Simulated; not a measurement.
# Ag2Hf2Pr2S6, a composed functional +U: a self-consistent calculation at fixed positions

Program: an electronic-structure code (development build), plane waves with its own PAW datasets. The cell is a known structure type with other elements put in, at an estimated volume. It was generated, and needn't be a real material.

## Input

Lengths are in Å, energies in eV and positions fractional. Keys for the starting density, mixing and convergence are left out.

```yaml
crystal:
  lattice:
    - [3.951465, 0.0, 0.0]
    - [1.975732, -7.005261, 0.0]
    - [0.0, 0.0, -10.130208]
  atoms:
    - { symbol: Ag, position: [0.45505, 0.0899, 0.25] }
    - { symbol: Ag, position: [0.54495, 0.9101, 0.75] }
    - { symbol: Hf, position: [0.0, 0.0, 0.5] }
    - { symbol: Hf, position: [0.0, 0.0, 0.0] }
    - { symbol: Pr, position: [0.74088, 0.51824, 0.25] }
    - { symbol: Pr, position: [0.25912, 0.48176, 0.75] }
    - { symbol: S, position: [0.0605, 0.879, 0.25] }
    - { symbol: S, position: [0.9395, 0.121, 0.75] }
    - { symbol: S, position: [0.3762, 0.2476, 0.4609] }
    - { symbol: S, position: [0.6238, 0.7524, 0.9609] }
    - { symbol: S, position: [0.6238, 0.7524, 0.5391] }
    - { symbol: S, position: [0.3762, 0.2476, 0.0391] }
kpoints:
  mp_grid: { grid: [5, 3, 2], shift: [0.0, 0.5, 0.0] }
magnetization:
  spin_polarized: false
scf:
  occupations: { method: gaussian, width: 0.032 }
hamiltonian:
  pseudopotentials: { kind: paw }
  xc: { exchange: r2scan, correlation: pbesol }
  hubbard:
    projectors: all-electron-ortho-atomic
    sites: [{ species: Hf, l: d, u_eff: 3.67 }]
basis:
  ecutwfc: 500
```

## Result

- Free energy: -66089.0919 eV per cell, -5507.4243 eV per atom (its zero depends on the PAW datasets)
- Energy extrapolated to zero smearing: -66089.0804 eV per cell
- Valence electrons: 152
- k-points at the start of the run: 16 (the crystal's symmetry wasn't imposed)
- Spin: not polarised

Electrons near each atom are the smooth valence density's integral over a sphere (radii in Å: Ag 1.40, Hf 1.40, Pr 1.40, S 1.32). The spheres may overlap, only waves up to 11 Å⁻¹ are summed, and the values aren't ionic charges.

| Atom | Electrons |
|---|---|
| Ag 1 | 18.35 |
| Ag 2 | 18.35 |
| Hf 3 | 23.68 |
| Hf 4 | 23.79 |
| Pr 5 | 10.33 |
| Pr 6 | 10.33 |
| S 7 | 5.56 |
| S 8 | 5.56 |
| S 9 | 5.48 |
| S 10 | 5.48 |
| S 11 | 5.48 |
| S 12 | 5.48 |

Eigenvalues of the Hubbard occupation matrices (for one spin):

- Hf 3 5d: 0.13 0.15 0.29 0.30 0.37
- Hf 4 5d: 0.12 0.13 0.26 0.28 0.58

Long-wave Fourier components of the smooth valence density, as its integral over the cell times exp(-iG·r), in electrons:

| h k l | d, Å | Re | Im |
|---|---|---|---|
| 0 0 1 | 10.130 | 0.05 | 0.00 |
| 0 1 0 | 7.005 | 63.3 | 0.00 |
| 0 1 1 | 5.762 | -13.7 | 0.00 |
| 0 1 -1 | 5.762 | 13.8 | 0.00 |
| 0 0 2 | 5.065 | -0.05 | 0.00 |
| 0 1 2 | 4.105 | 25.5 | 0.00 |
| 0 1 -2 | 4.105 | 25.6 | 0.00 |
| 1 0 0 | 3.803 | 6.97 | 0.00 |
| 1 1 0 | 3.803 | 6.97 | 0.00 |
| 1 0 1 | 3.561 | 0.99 | 0.00 |
| 1 0 -1 | 3.561 | -0.77 | 0.00 |
| 1 1 1 | 3.561 | -0.77 | 0.00 |
| 1 1 -1 | 3.561 | 0.99 | 0.00 |
| 0 2 0 | 3.503 | 49.8 | 0.00 |

This state isn't known to be the ground state.
